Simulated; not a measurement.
# In4, r2SCAN with spin-orbit coupling: a self-consistent calculation at fixed positions

Program: an electronic-structure code (development build), plane waves with its own PAW datasets. The cell is a known structure type with other elements put in, at an estimated volume. It was generated, and needn't be a real material.

## Input

Lengths are in Å, energies in eV and positions fractional. Keys for the starting density, mixing and convergence are left out.

```yaml
crystal:
  lattice:
    - [-2.564027, 0.0, 4.345551]
    - [0.0, -5.134876, 0.0]
    - [2.564027, 0.0, 4.345551]
  atoms:
    - { symbol: In, position: [0.1525, 0.9215, 0.1525] }
    - { symbol: In, position: [0.6525, 0.5785, 0.6525] }
    - { symbol: In, position: [0.8475, 0.0785, 0.8475] }
    - { symbol: In, position: [0.3475, 0.4215, 0.3475] }
kpoints:
  mp_grid: { grid: [4, 4, 4], shift: [0.5, 0.0, 0.5] }
magnetization:
  noncollinear: true
  spin_orbit: true
scf:
  occupations: { method: methfessel_paxton, width: 0.2762 }
hamiltonian:
  pseudopotentials: { kind: paw_fr }
  xc: r2scan
basis:
  ecutwfc: 500
```

## Result

- Free energy: -22408.9122 eV per cell, -5602.2280 eV per atom (its zero depends on the PAW datasets)
- Energy extrapolated to zero smearing: -22408.9114 eV per cell
- Valence electrons: 52
- k-points at the start of the run: 18
- Spin: spinor wavefunctions, with every site's spin moment under 0.01 μB

Electrons near each atom are the smooth valence density's integral over a sphere (radii in Å: In 1.40). The spheres may overlap, only waves up to 11 Å⁻¹ are summed, and the values aren't ionic charges.

| Atom | Electrons |
|---|---|
| In 1 | 11.45 |
| In 2 | 11.45 |
| In 3 | 11.45 |
| In 4 | 11.45 |

Long-wave Fourier components of the smooth valence density, as its integral over the cell times exp(-iG·r), in electrons:

| h k l | d, Å | Re | Im |
|---|---|---|---|
| 1 0 1 | 4.346 | -13.2 | 0.00 |
| 0 1 1 | 3.348 | 16.8 | 0.00 |
| 0 1 -1 | 3.348 | 16.8 | 0.00 |
| 1 1 0 | 3.348 | 16.8 | 0.00 |
| 1 -1 0 | 3.348 | 16.8 | 0.00 |
| 1 1 1 | 3.317 | 14.6 | 0.00 |
| 1 -1 1 | 3.317 | -14.6 | 0.00 |
| 0 2 0 | 2.567 | 14.3 | 0.00 |
| 1 0 -1 | 2.564 | 25.9 | 0.00 |
| 1 1 2 | 2.264 | -18.9 | 0.00 |
| 1 -1 2 | 2.264 | -18.9 | 0.00 |
| 2 1 1 | 2.264 | -18.9 | 0.00 |
| 2 -1 1 | 2.264 | -18.9 | 0.00 |
| 0 2 1 | 2.220 | 14.8 | 0.00 |

This state isn't known to be the ground state.
